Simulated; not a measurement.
# O2Mo2I2, r2SCAN: a self-consistent calculation at fixed positions

Program: an electronic-structure code (development build), plane waves with its own PAW datasets. The cell is a known structure type with other elements put in, at an estimated volume. It was generated, and needn't be a real material.

## Input

Lengths are in Å, energies in eV and positions fractional. Keys for the starting density, mixing and convergence are left out.

```yaml
crystal:
  lattice:
    - [3.9523664, 0.0, 0.0]
    - [0.0, 3.9523664, 0.0]
    - [0.0, 0.0, 8.96916931]
  atoms:
    - { symbol: O, position: [0.0, 0.0, 0.0] }
    - { symbol: O, position: [0.5, 0.5, 0.0] }
    - { symbol: Mo, position: [0.0, 0.5, 0.1311] }
    - { symbol: Mo, position: [0.5, 0.0, 0.8689] }
    - { symbol: I, position: [0.0, 0.5, 0.6699] }
    - { symbol: I, position: [0.5, 0.0, 0.3301] }
kpoints:
  mp_grid: { grid: [5, 5, 2], shift: [0.5, 0.5, 0.0] }
magnetization:
  spin_polarized: false
scf:
  occupations: { method: cold, width: 0.0164 }
  lower_state_search: "off"
hamiltonian:
  pseudopotentials: { kind: paw }
  xc: r2scan
basis:
  ecutwfc: 500
```

## Result

- Free energy: -26123.9940 eV per cell, -4353.9990 eV per atom (its zero depends on the PAW datasets)
- Energy extrapolated to zero smearing: -26123.9941 eV per cell
- Valence electrons: 74
- k-points at the start of the run: 12
- Spin: not polarised

Electrons near each atom are the smooth valence density's integral over a sphere (radii in Å: O 0.95, Mo 1.40, I 1.40). The spheres may overlap, only waves up to 11 Å⁻¹ are summed, and the values aren't ionic charges.

| Atom | Electrons |
|---|---|
| O 1 | 5.58 |
| O 2 | 5.58 |
| Mo 3 | 12.07 |
| Mo 4 | 12.07 |
| I 5 | 15.04 |
| I 6 | 15.04 |

Long-wave Fourier components of the smooth valence density, as its integral over the cell times exp(-iG·r), in electrons:

| h k l | d, Å | Re | Im |
|---|---|---|---|
| 0 0 1 | 8.969 | 13.8 | 0.00 |
| 0 0 2 | 4.485 | -4.95 | 0.00 |
| 0 1 1 | 3.617 | 0.00 | -7.29 |
| 0 1 -1 | 3.617 | 0.00 | 7.29 |
| 1 0 1 | 3.617 | 0.00 | 7.29 |
| 1 0 -1 | 3.617 | 0.00 | -7.29 |
| 0 0 3 | 2.990 | 17.3 | 0.00 |
| 0 1 2 | 2.965 | 0.00 | 31.7 |
| 0 1 -2 | 2.965 | 0.00 | -31.7 |
| 1 0 2 | 2.965 | 0.00 | -31.7 |
| 1 0 -2 | 2.965 | 0.00 | 31.7 |
| 1 1 0 | 2.795 | -24.8 | 0.00 |
| 1 -1 0 | 2.795 | -24.8 | 0.00 |
| 1 1 1 | 2.668 | 7.70 | 0.00 |

This state isn't known to be the ground state.
